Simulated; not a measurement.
# Hg2Cs4Se4, PBE: a self-consistent calculation at fixed positions

Program: an electronic-structure code (development build), plane waves with its own PAW datasets. The cell is strained, with displaced atoms. It was generated, and needn't be a real material.

## Input

Lengths are in Å, energies in eV and positions fractional. Keys for the starting density, mixing and convergence are left out.

```yaml
crystal:
  lattice:
    - [8.392418, -0.11741, -0.181846]
    - [-0.148184, 10.239832, -0.072029]
    - [-0.10467, -0.032849, 4.584909]
  atoms:
    - { symbol: Hg, position: [0.494724, 0.494345, 0.045809] }
    - { symbol: Hg, position: [0.981622, 0.997831, 0.004336] }
    - { symbol: Cs, position: [0.393794, 0.819608, 0.459584] }
    - { symbol: Cs, position: [0.607434, 0.168628, 0.475019] }
    - { symbol: Cs, position: [0.890349, 0.673423, 0.515821] }
    - { symbol: Cs, position: [0.096603, 0.338396, 0.510498] }
    - { symbol: Se, position: [0.245545, 0.597826, 0.000591] }
    - { symbol: Se, position: [0.791265, 0.400705, 0.979683] }
    - { symbol: Se, position: [0.731703, 0.912928, 0.006045] }
    - { symbol: Se, position: [0.281575, 0.110297, 0.995108] }
kpoints:
  mp_grid: { grid: [2, 2, 4], shift: [0.0, 0.5, 0.5] }
magnetization:
  spin_polarized: false
scf:
  occupations: { method: fermi_dirac }
  lower_state_search: "off"
hamiltonian:
  pseudopotentials: { kind: paw }
  xc: pbe
basis:
  ecutwfc: 420
```

## Result

- Free energy: -72193.9663 eV per cell, -7219.3966 eV per atom (its zero depends on the PAW datasets)
- Energy extrapolated to zero smearing: -72193.9660 eV per cell
- Valence electrons: 140
- k-points at the start of the run: 8
- Spin: not polarised

Electrons near each atom are the smooth valence density's integral over a sphere (radii in Å: Hg 1.40, Cs 1.40, Se 1.40). The spheres may overlap, only waves up to 11 Å⁻¹ are summed, and the values aren't ionic charges.

| Atom | Electrons |
|---|---|
| Hg 1 | 18.59 |
| Hg 2 | 18.69 |
| Cs 3 | 6.71 |
| Cs 4 | 6.71 |
| Cs 5 | 6.70 |
| Cs 6 | 6.70 |
| Se 7 | 15.09 |
| Se 8 | 14.91 |
| Se 9 | 15.21 |
| Se 10 | 14.88 |

Long-wave Fourier components of the smooth valence density, as its integral over the cell times exp(-iG·r), in electrons:

| h k l | d, Å | Re | Im |
|---|---|---|---|
| 0 1 0 | 10.236 | -0.67 | -1.91 |
| 1 0 0 | 8.383 | -0.34 | 1.73 |
| 1 -1 0 | 6.580 | 17.7 | 5.23 |
| 1 1 0 | 6.396 | 18.3 | 4.31 |
| 0 2 0 | 5.118 | 38.7 | 0.33 |
| 0 0 1 | 4.581 | 63.9 | -4.74 |
| 1 -2 0 | 4.426 | 39.5 | 0.05 |
| 1 2 0 | 4.313 | -38.2 | 8.60 |
| 0 1 -1 | 4.205 | -0.56 | -3.36 |
| 2 0 0 | 4.192 | -14.3 | 12.6 |
| 0 1 1 | 4.158 | 2.70 | -0.85 |
| 1 0 -1 | 4.098 | 1.14 | -5.91 |
| 1 0 1 | 3.946 | -1.34 | 6.80 |
| 2 -1 0 | 3.919 | 6.18 | -0.33 |

This state isn't known to be the ground state.
